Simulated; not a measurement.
# Sr4Fe2F2O6, PBE: a self-consistent calculation at fixed positions

Program: an electronic-structure code (development build), plane waves with its own PAW datasets. The cell is strained, with displaced atoms. It was generated, and needn't be a real material.

## Input

Lengths are in Å, energies in eV and positions fractional. Keys for the starting density, mixing and convergence are left out.

```yaml
crystal:
  lattice:
    - [3.7426, -0.080433, 0.001939]
    - [-0.080433, 3.732367, -0.011983]
    - [0.006608, -0.040833, 12.561641]
  atoms:
    - { symbol: Sr, position: [0.254717, 0.232575, 0.12223] }
    - { symbol: Sr, position: [0.748276, 0.757524, 0.877458] }
    - { symbol: Sr, position: [0.257715, 0.25543, 0.39294] }
    - { symbol: Sr, position: [0.745149, 0.74301, 0.612748] }
    - { symbol: Fe, position: [0.743926, 0.74429, 0.270596] }
    - { symbol: Fe, position: [0.250319, 0.239244, 0.726214] }
    - { symbol: F, position: [0.753961, 0.738322, 0.068673] }
    - { symbol: F, position: [0.2594, 0.255186, 0.932921] }
    - { symbol: O, position: [0.243404, 0.736801, 0.245934] }
    - { symbol: O, position: [0.763329, 0.255158, 0.250338] }
    - { symbol: O, position: [0.760069, 0.24056, 0.752421] }
    - { symbol: O, position: [0.246253, 0.766891, 0.753343] }
    - { symbol: O, position: [0.755719, 0.746859, 0.417253] }
    - { symbol: O, position: [0.258874, 0.245978, 0.581958] }
kpoints:
  mp_grid: { grid: [5, 5, 2], shift: [0.0, 0.0, 0.0] }
magnetization:
  spin_polarized: false
scf:
  occupations: { method: fermi_dirac }
  lower_state_search: "off"
hamiltonian:
  pseudopotentials: { kind: paw }
  xc: pbe
basis:
  ecutwfc: 420
```

## Result

- Free energy: -28171.8978 eV per cell, -2012.2784 eV per atom (its zero depends on the PAW datasets)
- Energy extrapolated to zero smearing: -28171.7145 eV per cell
- Valence electrons: 122
- k-points at the start of the run: 26
- Spin: not polarised

Electrons near each atom are the smooth valence density's integral over a sphere (radii in Å: Sr 1.40, Fe 1.40, F 0.96, O 0.95). The spheres may overlap, only waves up to 11 Å⁻¹ are summed, and the values aren't ionic charges.

| Atom | Electrons |
|---|---|
| Sr 1 | 8.22 |
| Sr 2 | 8.22 |
| Sr 3 | 8.20 |
| Sr 4 | 8.21 |
| Fe 5 | 17.02 |
| Fe 6 | 17.13 |
| F 7 | 6.71 |
| F 8 | 6.71 |
| O 9 | 5.76 |
| O 10 | 5.77 |
| O 11 | 5.77 |
| O 12 | 5.78 |
| O 13 | 5.67 |
| O 14 | 5.69 |

Long-wave Fourier components of the smooth valence density, as its integral over the cell times exp(-iG·r), in electrons:

| h k l | d, Å | Re | Im |
|---|---|---|---|
| 0 0 1 | 12.561 | -2.76 | 0.14 |
| 0 0 2 | 6.281 | -32.7 | -0.57 |
| 0 0 3 | 4.187 | 10.6 | -0.11 |
| 1 0 0 | 3.740 | -0.46 | -0.02 |
| 0 1 0 | 3.730 | 0.50 | -0.01 |
| 1 0 1 | 3.585 | 19.3 | 0.14 |
| 1 0 -1 | 3.584 | -19.0 | 0.23 |
| 0 1 -1 | 3.582 | -18.9 | -2.05 |
| 0 1 1 | 3.569 | 19.5 | 3.11 |
| 0 1 -2 | 3.216 | 5.01 | -0.04 |
| 1 0 2 | 3.215 | -7.29 | -0.69 |
| 1 0 -2 | 3.212 | 5.67 | -0.51 |
| 0 1 2 | 3.198 | -7.03 | -1.17 |
| 0 0 4 | 3.140 | 13.3 | 1.18 |

This state isn't known to be the ground state.
